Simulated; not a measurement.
# BiN2Th2, r2SCAN: a self-consistent calculation at fixed positions

Program: an electronic-structure code (development build), plane waves with its own PAW datasets. The cell matches entry 2106253 of the Crystallography Open Database, at 0.976 times its volume per atom.

## Input

Lengths are in Å, energies in eV and positions fractional. Keys for the starting density, mixing and convergence are left out.

```yaml
crystal:
  lattice:
    - [0.0, 4.042709, 0.0]
    - [4.042709, 0.0, 0.0]
    - [2.021354, 2.021354, -6.756036]
  atoms:
    - { symbol: Bi, position: [0.0, 0.0, 0.0] }
    - { symbol: "N", position: [0.25, 0.75, 0.5] }
    - { symbol: "N", position: [0.75, 0.25, 0.5] }
    - { symbol: Th, position: [0.344, 0.344, 0.312] }
    - { symbol: Th, position: [0.656, 0.656, 0.688] }
kpoints:
  mp_grid: { grid: [5, 5, 3], shift: [0.5, 0.5, 0.0] }
magnetization:
  spin_polarized: false
scf:
  occupations: { method: gaussian, width: 0.0395 }
  lower_state_search: "off"
hamiltonian:
  pseudopotentials: { kind: paw }
  xc: r2scan
basis:
  ecutwfc: 500
```

## Result

- Free energy: -39677.7228 eV per cell, -7935.5446 eV per atom (its zero depends on the PAW datasets)
- Energy extrapolated to zero smearing: -39677.7199 eV per cell
- Valence electrons: 49
- k-points at the start of the run: 24
- Spin: not polarised

Electrons near each atom are the smooth valence density's integral over a sphere (radii in Å: Bi 1.40, N 1.02, Th 1.40). The spheres may overlap, only waves up to 11 Å⁻¹ are summed, and the values aren't ionic charges.

| Atom | Electrons |
|---|---|
| Bi 1 | 12.99 |
| N 2 | 4.96 |
| N 3 | 4.96 |
| Th 4 | 8.63 |
| Th 5 | 8.63 |

Long-wave Fourier components of the smooth valence density, as its integral over the cell times exp(-iG·r), in electrons:

| h k l | d, Å | Re | Im |
|---|---|---|---|
| 0 0 1 | 6.756 | -3.66 | 0.00 |
| 0 1 0 | 3.873 | 3.62 | 0.00 |
| 1 0 0 | 3.873 | 3.62 | 0.00 |
| 0 1 1 | 3.873 | 3.62 | 0.00 |
| 1 0 1 | 3.873 | 3.62 | 0.00 |
| 0 0 2 | 3.378 | 9.89 | 0.00 |
| 0 1 2 | 3.009 | 15.5 | 0.00 |
| 0 1 -1 | 3.009 | 15.5 | 0.00 |
| 1 0 2 | 3.009 | 15.5 | 0.00 |
| 1 0 -1 | 3.009 | 15.5 | 0.00 |
| 1 -1 0 | 2.859 | 7.63 | 0.00 |
| 1 1 1 | 2.859 | 7.65 | 0.00 |
| 1 -1 1 | 2.633 | 10.8 | 0.00 |
| 1 -1 -1 | 2.633 | 10.8 | 0.00 |

This state isn't known to be the ground state.
